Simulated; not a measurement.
# P2Pd2Sr, PBE: a self-consistent calculation at fixed positions

Program: an electronic-structure code (development build), plane waves with its own PAW datasets. The cell is strained, with displaced atoms. It was generated, and needn't be a real material.

## Input

Lengths are in Å, energies in eV and positions fractional. Keys for the starting density, mixing and convergence are left out.

```yaml
crystal:
  lattice:
    - [0.03765, 4.302537, -0.002908]
    - [4.282639, 0.03765, 0.026317]
    - [2.12999, 2.173426, -4.909063]
  atoms:
    - { symbol: P, position: [0.395615, 0.372526, 0.239058] }
    - { symbol: P, position: [0.622542, 0.600008, 0.780707] }
    - { symbol: Pd, position: [0.764884, 0.27995, 0.490272] }
    - { symbol: Pd, position: [0.259235, 0.761967, 0.51126] }
    - { symbol: Sr, position: [0.963464, 0.98414, 0.008337] }
kpoints:
  mp_grid: { grid: [5, 5, 4], shift: [0.0, 0.5, 0.0] }
magnetization:
  spin_polarized: false
scf:
  occupations: { method: fermi_dirac }
  lower_state_search: "off"
hamiltonian:
  pseudopotentials: { kind: paw }
  xc: pbe
basis:
  ecutwfc: 420
```

## Result

- Free energy: -19005.3659 eV per cell, -3801.0732 eV per atom (its zero depends on the PAW datasets)
- Energy extrapolated to zero smearing: -19005.3342 eV per cell
- Valence electrons: 56
- k-points at the start of the run: 51
- Spin: not polarised

Electrons near each atom are the smooth valence density's integral over a sphere (radii in Å: P 1.39, Pd 1.40, Sr 1.40). The spheres may overlap, only waves up to 11 Å⁻¹ are summed, and the values aren't ionic charges.

| Atom | Electrons |
|---|---|
| P 1 | 4.77 |
| P 2 | 4.72 |
| Pd 3 | 17.41 |
| Pd 4 | 17.40 |
| Sr 5 | 8.13 |

Long-wave Fourier components of the smooth valence density, as its integral over the cell times exp(-iG·r), in electrons:

| h k l | d, Å | Re | Im |
|---|---|---|---|
| 0 0 1 | 4.920 | -22.2 | -0.29 |
| 0 1 0 | 3.944 | 0.36 | 0.47 |
| 1 0 1 | 3.944 | 3.24 | 1.48 |
| 1 0 0 | 3.940 | 2.26 | 1.62 |
| 0 1 1 | 3.909 | 1.70 | 0.23 |
| 1 1 1 | 3.062 | -15.0 | 6.20 |
| 1 -1 0 | 3.009 | -15.3 | -1.23 |
| 0 1 -1 | 2.620 | 7.61 | 0.44 |
| 1 0 2 | 2.610 | 2.76 | 0.43 |
| 1 1 0 | 2.609 | 24.1 | -3.00 |
| 1 0 -1 | 2.607 | 3.24 | 1.19 |
| 1 1 2 | 2.591 | 23.9 | -3.60 |
| 0 1 2 | 2.589 | 6.59 | -0.30 |
| 1 -1 1 | 2.578 | 24.3 | 1.28 |

This state isn't known to be the ground state.
